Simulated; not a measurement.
# O9Ag2Sr2Ca3, a composed functional: a self-consistent calculation at fixed positions

Program: an electronic-structure code (development build), plane waves with its own PAW datasets. The cell is a known structure type with other elements put in, at an estimated volume, with no exact symmetry. It was generated, and needn't be a real material.

## Input

Lengths are in Å, energies in eV and positions fractional. Keys for the starting density, mixing and convergence are left out.

```yaml
crystal:
  lattice:
    - [2.86138294, 4.95253928, 0.02545981]
    - [-2.85214457, 4.94720615, 0.02570675]
    - [-2.8555639, 1.68794764, 7.88644618]
  atoms:
    - { symbol: O, position: [0.146139, 0.071553, 0.310751] }
    - { symbol: O, position: [0.781871, 0.843425, 0.31115] }
    - { symbol: O, position: [0.363296, 0.487594, 0.308464] }
    - { symbol: O, position: [0.206051, 0.955346, 0.681676] }
    - { symbol: O, position: [0.630957, 0.157678, 0.688498] }
    - { symbol: O, position: [0.842359, 0.531627, 0.697479] }
    - { symbol: O, position: [0.24686, 0.758747, 0.996788] }
    - { symbol: O, position: [0.002709, 0.265537, 0.998983] }
    - { symbol: O, position: [0.737947, 0.006526, 0.003516] }
    - { symbol: Ag, position: [0.070554, 0.864774, 0.198505] }
    - { symbol: Ag, position: [0.934897, 0.138401, 0.802326] }
    - { symbol: Sr, position: [0.205386, 0.590895, 0.616378] }
    - { symbol: Sr, position: [0.797559, 0.40575, 0.389999] }
    - { symbol: Ca, position: [0.361757, 0.259325, 0.100044] }
    - { symbol: Ca, position: [0.639154, 0.739675, 0.887653] }
    - { symbol: Ca, position: [0.497873, 0.996638, 0.502935] }
kpoints:
  mp_grid: { grid: [4, 4, 3], shift: [0.0, 0.0, 0.5] }
magnetization:
  spin_polarized: false
scf:
  occupations: { method: fermi_dirac }
  lower_state_search: "off"
hamiltonian:
  pseudopotentials: { kind: paw }
  xc: { exchange: r2scan, correlation: pbe }
basis:
  ecutwfc: 500
```

## Result

- Free energy: -32899.0965 eV per cell, -2056.1935 eV per atom (its zero depends on the PAW datasets)
- Energy extrapolated to zero smearing: -32898.9368 eV per cell
- Valence electrons: 142
- k-points at the start of the run: 26
- Spin: not polarised

Electrons near each atom are the smooth valence density's integral over a sphere (radii in Å: O 0.95, Ag 1.40, Sr 1.40, Ca 1.40). The spheres may overlap, only waves up to 11 Å⁻¹ are summed, and the values aren't ionic charges.

| Atom | Electrons |
|---|---|
| O 1 | 5.74 |
| O 2 | 5.73 |
| O 3 | 5.76 |
| O 4 | 5.75 |
| O 5 | 5.74 |
| O 6 | 5.77 |
| O 7 | 5.62 |
| O 8 | 5.64 |
| O 9 | 5.63 |
| Ag 10 | 18.93 |
| Ag 11 | 18.92 |
| Sr 12 | 8.20 |
| Sr 13 | 8.23 |
| Ca 14 | 8.64 |
| Ca 15 | 8.63 |
| Ca 16 | 8.68 |

Long-wave Fourier components of the smooth valence density, as its integral over the cell times exp(-iG·r), in electrons:

| h k l | d, Å | Re | Im |
|---|---|---|---|
| 0 0 1 | 7.878 | 7.81 | 0.91 |
| 1 0 0 | 4.852 | 22.2 | -0.47 |
| 0 1 1 | 4.845 | 21.4 | -0.91 |
| 1 1 0 | 4.835 | 19.5 | -1.53 |
| 1 1 1 | 4.582 | 25.1 | -0.51 |
| 1 0 -1 | 4.559 | 27.2 | 0.01 |
| 0 1 0 | 4.553 | 26.1 | -0.64 |
| 0 0 2 | 3.939 | -18.4 | 0.03 |
| 1 0 1 | 3.805 | -5.88 | -0.41 |
| 0 1 2 | 3.802 | -3.91 | -2.41 |
| 1 1 -1 | 3.775 | -6.72 | 1.18 |
| 1 1 2 | 3.436 | -1.27 | 0.22 |
| 1 0 -2 | 3.411 | -1.05 | -1.50 |
| 0 1 -1 | 3.408 | -2.84 | -0.28 |

This state isn't known to be the ground state.
